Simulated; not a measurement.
# SnMg2Ga2B2O6, LDA: a self-consistent calculation at fixed positions

Program: an electronic-structure code (development build), plane waves with its own PAW datasets. The cell is a stack of two films. It was generated, and needn't be a real material.

## Input

Lengths are in Å, energies in eV and positions fractional. Keys for the starting density, mixing and convergence are left out.

```yaml
crystal:
  lattice:
    - [4.732903, -0.070551, -0.043067]
    - [2.427548, -4.227052, 0.054351]
    - [-0.084594, -0.172114, 8.951679]
  atoms:
    - { symbol: Sn, position: [0.085158, 0.720727, 0.231587] }
    - { symbol: Mg, position: [0.378519, 0.006024, 0.345657] }
    - { symbol: Mg, position: [0.757553, 0.331465, 0.109808] }
    - { symbol: Ga, position: [0.602272, 0.08481, 0.758477] }
    - { symbol: Ga, position: [0.286128, 0.737151, 0.533325] }
    - { symbol: B, position: [0.966172, 0.400641, 0.649625] }
    - { symbol: B, position: [0.26555, 0.735424, 0.895798] }
    - { symbol: O, position: [0.941964, 0.719839, 0.655884] }
    - { symbol: O, position: [0.254711, 0.101587, 0.650693] }
    - { symbol: O, position: [0.648696, 0.407627, 0.650648] }
    - { symbol: O, position: [0.327696, 0.400004, 0.896746] }
    - { symbol: O, position: [0.981359, 0.037011, 0.899705] }
    - { symbol: O, position: [0.579465, 0.775454, 0.903958] }
kpoints:
  mp_grid: { grid: [5, 4, 2], shift: [0.0, 0.5, 0.0] }
magnetization:
  spin_polarized: false
scf:
  occupations: { method: methfessel_paxton, width: 0.0136 }
  lower_state_search: "off"
hamiltonian:
  pseudopotentials: { kind: paw }
  xc: lda
basis:
  ecutwfc: 420
```

## Result

- Free energy: -20730.4878 eV per cell, -1594.6529 eV per atom (its zero depends on the PAW datasets)
- Energy extrapolated to zero smearing: -20730.4878 eV per cell
- Valence electrons: 102
- k-points at the start of the run: 20
- Spin: not polarised

Electrons near each atom are the smooth valence density's integral over a sphere (radii in Å: Sn 1.40, Mg 1.40, Ga 1.40, B 1.15, O 0.95). The spheres may overlap, only waves up to 11 Å⁻¹ are summed, and the values aren't ionic charges.

| Atom | Electrons |
|---|---|
| Sn 1 | 12.34 |
| Mg 2 | 9.04 |
| Mg 3 | 8.78 |
| Ga 4 | 13.15 |
| Ga 5 | 12.50 |
| B 6 | 4.34 |
| B 7 | 4.11 |
| O 8 | 5.78 |
| O 9 | 5.88 |
| O 10 | 5.81 |
| O 11 | 5.71 |
| O 12 | 5.79 |
| O 13 | 5.64 |

Long-wave Fourier components of the smooth valence density, as its integral over the cell times exp(-iG·r), in electrons:

| h k l | d, Å | Re | Im |
|---|---|---|---|
| 0 0 1 | 8.946 | -3.04 | 16.5 |
| 0 0 2 | 4.473 | -13.1 | -5.26 |
| 0 1 0 | 4.188 | 9.32 | 8.87 |
| 1 1 0 | 4.173 | 11.5 | 5.75 |
| 1 0 0 | 4.067 | -5.98 | -8.65 |
| 0 1 1 | 3.849 | 4.50 | -5.92 |
| 1 1 1 | 3.784 | -3.13 | -0.11 |
| 1 1 -1 | 3.779 | 7.07 | 9.16 |
| 1 0 -1 | 3.752 | 10.3 | 26.1 |
| 0 1 -1 | 3.739 | -11.5 | -15.8 |
| 1 0 1 | 3.655 | -4.56 | 4.52 |
| 0 1 2 | 3.116 | -12.1 | 19.6 |
| 1 0 -2 | 3.063 | -11.2 | 3.35 |
| 1 1 2 | 3.054 | 11.7 | -27.6 |

This state isn't known to be the ground state.
